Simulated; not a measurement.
# Eu2O2, a composed functional: a self-consistent calculation at fixed positions

Program: an electronic-structure code (development build), plane waves with its own PAW datasets. The cell is disordered. It was generated, and needn't be a real material.

## Input

Lengths are in Å, energies in eV and positions fractional. Keys for the starting density, mixing and convergence are left out.

```yaml
crystal:
  lattice:
    - [3.954292, -0.163617, 0.486675]
    - [0.617443, 3.804922, 0.019611]
    - [0.438614, -0.820664, 4.729483]
  atoms:
    - { symbol: Eu, position: [0.097494, 0.323113, 0.442062] }
    - { symbol: Eu, position: [0.437205, 0.851771, 0.827156] }
    - { symbol: O, position: [0.687147, 0.228204, 0.147413] }
    - { symbol: O, position: [0.978968, 0.505258, 0.965085] }
kpoints:
  mp_grid: { grid: [5, 5, 4], shift: [0.0, 0.0, 0.5] }
magnetization:
  spin_polarized: false
scf:
  occupations: { method: gaussian, width: 0.0838 }
  lower_state_search: "off"
hamiltonian:
  pseudopotentials: { kind: paw }
  xc: { exchange: rpbe, correlation: lda }
basis:
  ecutwfc: 420
```

## Result

- Free energy: -18841.1905 eV per cell, -4710.2976 eV per atom (its zero depends on the PAW datasets)
- Energy extrapolated to zero smearing: -18841.1657 eV per cell
- Valence electrons: 46
- k-points at the start of the run: 50
- Spin: not polarised

Electrons near each atom are the smooth valence density's integral over a sphere (radii in Å: Eu 1.40, O 0.95). The spheres may overlap, only waves up to 11 Å⁻¹ are summed, and the values aren't ionic charges.

| Atom | Electrons |
|---|---|
| Eu 1 | 14.95 |
| Eu 2 | 14.88 |
| O 3 | 5.59 |
| O 4 | 5.61 |

Long-wave Fourier components of the smooth valence density, as its integral over the cell times exp(-iG·r), in electrons:

| h k l | d, Å | Re | Im |
|---|---|---|---|
| 0 0 1 | 4.629 | 2.42 | 3.68 |
| 1 0 0 | 3.845 | 1.93 | -5.84 |
| 0 1 0 | 3.765 | -2.57 | -5.88 |
| 1 0 1 | 3.381 | -4.30 | -2.05 |
| 0 1 -1 | 3.218 | 17.3 | 4.38 |
| 1 1 0 | 2.929 | -11.3 | -11.7 |
| 0 1 1 | 2.693 | -10.1 | 12.8 |
| 1 0 -1 | 2.661 | -11.5 | 13.2 |
| 1 1 1 | 2.524 | 11.2 | -1.91 |
| 1 -1 1 | 2.508 | -11.9 | -11.2 |
| 1 -1 0 | 2.501 | -13.4 | 10.4 |
| 1 1 -1 | 2.429 | -3.39 | 3.59 |
| 0 0 2 | 2.314 | 3.49 | 8.99 |
| 1 0 2 | 2.232 | 19.3 | -0.78 |

This state isn't known to be the ground state.
